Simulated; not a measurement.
# Ir3B2Ce, PBE: a self-consistent calculation at fixed positions

Program: an electronic-structure code (development build), plane waves with its own PAW datasets. The cell is strained, with displaced atoms. It was generated, and needn't be a real material.

## Input

Lengths are in Å, energies in eV and positions fractional. Keys for the starting density, mixing and convergence are left out.

```yaml
crystal:
  lattice:
    - [2.837447, 4.928462, 0.002969]
    - [-2.830701, 4.924567, 0.001688]
    - [0.000711, 0.001493, 3.148503]
  atoms:
    - { symbol: Ir, position: [0.49876, 0.529486, 0.507292] }
    - { symbol: Ir, position: [0.50749, 0.998768, 0.52743] }
    - { symbol: Ir, position: [0.995398, 0.490611, 0.480921] }
    - { symbol: B, position: [0.330316, 0.329357, 0.992454] }
    - { symbol: B, position: [0.637753, 0.675561, 0.997941] }
    - { symbol: Ce, position: [0.01509, 0.984461, 0.043683] }
kpoints:
  mp_grid: { grid: [4, 4, 6], shift: [0.0, 0.0, 0.5] }
magnetization:
  spin_polarized: false
scf:
  occupations: { method: fermi_dirac }
  lower_state_search: "off"
hamiltonian:
  pseudopotentials: { kind: paw }
  xc: pbe
basis:
  ecutwfc: 420
```

## Result

- Free energy: -42696.7610 eV per cell, -7116.1268 eV per atom (its zero depends on the PAW datasets)
- Energy extrapolated to zero smearing: -42696.6585 eV per cell
- Valence electrons: 69
- k-points at the start of the run: 48
- Spin: not polarised

Electrons near each atom are the smooth valence density's integral over a sphere (radii in Å: Ir 1.40, B 1.15, Ce 1.40). The spheres may overlap, only waves up to 11 Å⁻¹ are summed, and the values aren't ionic charges.

| Atom | Electrons |
|---|---|
| Ir 1 | 16.23 |
| Ir 2 | 16.17 |
| Ir 3 | 16.06 |
| B 4 | 2.87 |
| B 5 | 3.17 |
| Ce 6 | 9.39 |

Long-wave Fourier components of the smooth valence density, as its integral over the cell times exp(-iG·r), in electrons:

| h k l | d, Å | Re | Im |
|---|---|---|---|
| 1 1 0 | 4.926 | -7.82 | -3.28 |
| 1 0 0 | 4.916 | -8.15 | -0.10 |
| 0 1 0 | 4.910 | -7.45 | 2.67 |
| 0 0 1 | 3.148 | -23.3 | -0.23 |
| 2 1 0 | 2.843 | -2.92 | -0.20 |
| 1 2 0 | 2.840 | -2.52 | 5.66 |
| 1 -1 0 | 2.834 | -3.27 | 2.11 |
| 1 1 1 | 2.654 | 10.9 | 0.80 |
| 1 0 1 | 2.652 | 10.7 | -5.00 |
| 1 1 -1 | 2.652 | 11.1 | 2.95 |
| 0 1 1 | 2.651 | 10.9 | 0.37 |
| 0 1 -1 | 2.650 | 11.0 | -1.97 |
| 1 0 -1 | 2.650 | 10.8 | 2.96 |
| 2 2 0 | 2.463 | 24.9 | -2.22 |

This state isn't known to be the ground state.
